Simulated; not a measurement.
# Os4Se8, PBE: a self-consistent calculation at fixed positions

Program: an electronic-structure code (development build), plane waves with its own PAW datasets. The cell is a slab in vacuum. It was generated, and needn't be a real material.

## Input

Lengths are in Å, energies in eV and positions fractional. Keys for the starting density, mixing and convergence are left out.

```yaml
crystal:
  lattice:
    - [5.912798, 0.0, 0.0]
    - [0.248386, -8.373101, 0.0]
    - [0.0, 0.0, 22.32610942]
  atoms:
    - { symbol: Os, position: [0.021873, 0.456814, 0.57083113] }
    - { symbol: Os, position: [0.973831, 0.927841, 0.57336485] }
    - { symbol: Os, position: [0.489402, 0.158256, 0.48488587] }
    - { symbol: Os, position: [0.504845, 0.675413, 0.47800304] }
    - { symbol: Se, position: [0.348584, 0.920877, 0.52104773] }
    - { symbol: Se, position: [0.619874, 0.580275, 0.5741413] }
    - { symbol: Se, position: [0.13857, 0.560939, 0.47408849] }
    - { symbol: Se, position: [0.848858, 0.187125, 0.52882243] }
    - { symbol: Se, position: [0.624244, 0.441566, 0.4483777] }
    - { symbol: Se, position: [0.384038, 0.299618, 0.57596476] }
    - { symbol: Se, position: [0.8452, 0.819683, 0.48073015] }
    - { symbol: Se, position: [0.150598, 0.180789, 0.42403525] }
kpoints:
  mp_grid: { grid: [3, 2, 1], shift: [0.5, 0.0, 0.0] }
magnetization:
  spin_polarized: false
scf:
  occupations: { method: fermi_dirac }
hamiltonian:
  pseudopotentials: { kind: paw }
  xc: pbe
basis:
  ecutwfc: 420
efield:
  axis: 3
  dipole_correction: true
  amplitude: 0.087
```

## Result

- Free energy: -89281.1046 eV per cell, -7440.0921 eV per atom (its zero depends on the PAW datasets)
- Energy extrapolated to zero smearing: -89280.9269 eV per cell
- Valence electrons: 192
- k-points at the start of the run: 4
- Spin: not polarised

Electrons near each atom are the smooth valence density's integral over a sphere (radii in Å: Os 1.40, Se 1.40). The spheres may overlap, only waves up to 11 Å⁻¹ are summed, and the values aren't ionic charges.

| Atom | Electrons |
|---|---|
| Os 1 | 14.66 |
| Os 2 | 14.66 |
| Os 3 | 15.01 |
| Os 4 | 15.34 |
| Se 5 | 15.31 |
| Se 6 | 15.05 |
| Se 7 | 15.09 |
| Se 8 | 15.15 |
| Se 9 | 15.30 |
| Se 10 | 15.05 |
| Se 11 | 15.17 |
| Se 12 | 14.87 |

Long-wave Fourier components of the smooth valence density, as the integral over the cell of the density times exp(-iG·r), in electrons:

| h k l | d, Å | Re | Im |
|---|---|---|---|
| 0 0 1 | 22.326 | -180 | 12.6 |
| 0 0 2 | 11.163 | 147 | -20.8 |
| 0 1 0 | 8.373 | -13.7 | -10.3 |
| 0 1 1 | 7.840 | 10.5 | 5.72 |
| 0 1 -1 | 7.840 | 12.8 | 10.3 |
| 0 0 3 | 7.442 | -102 | 21.8 |
| 0 1 2 | 6.698 | -4.88 | 1.03 |
| 0 1 -2 | 6.698 | -7.46 | -4.44 |
| 1 0 0 | 5.910 | -5.86 | -0.66 |
| 1 0 1 | 5.713 | 3.43 | 2.45 |
| 1 0 -1 | 5.713 | 9.83 | -2.59 |
| 0 0 4 | 5.582 | 54.2 | -15.4 |
| 0 1 3 | 5.562 | -1.34 | -6.96 |
| 0 1 -3 | 5.562 | -1.69 | -6.54 |

This state isn't known to be the ground state.
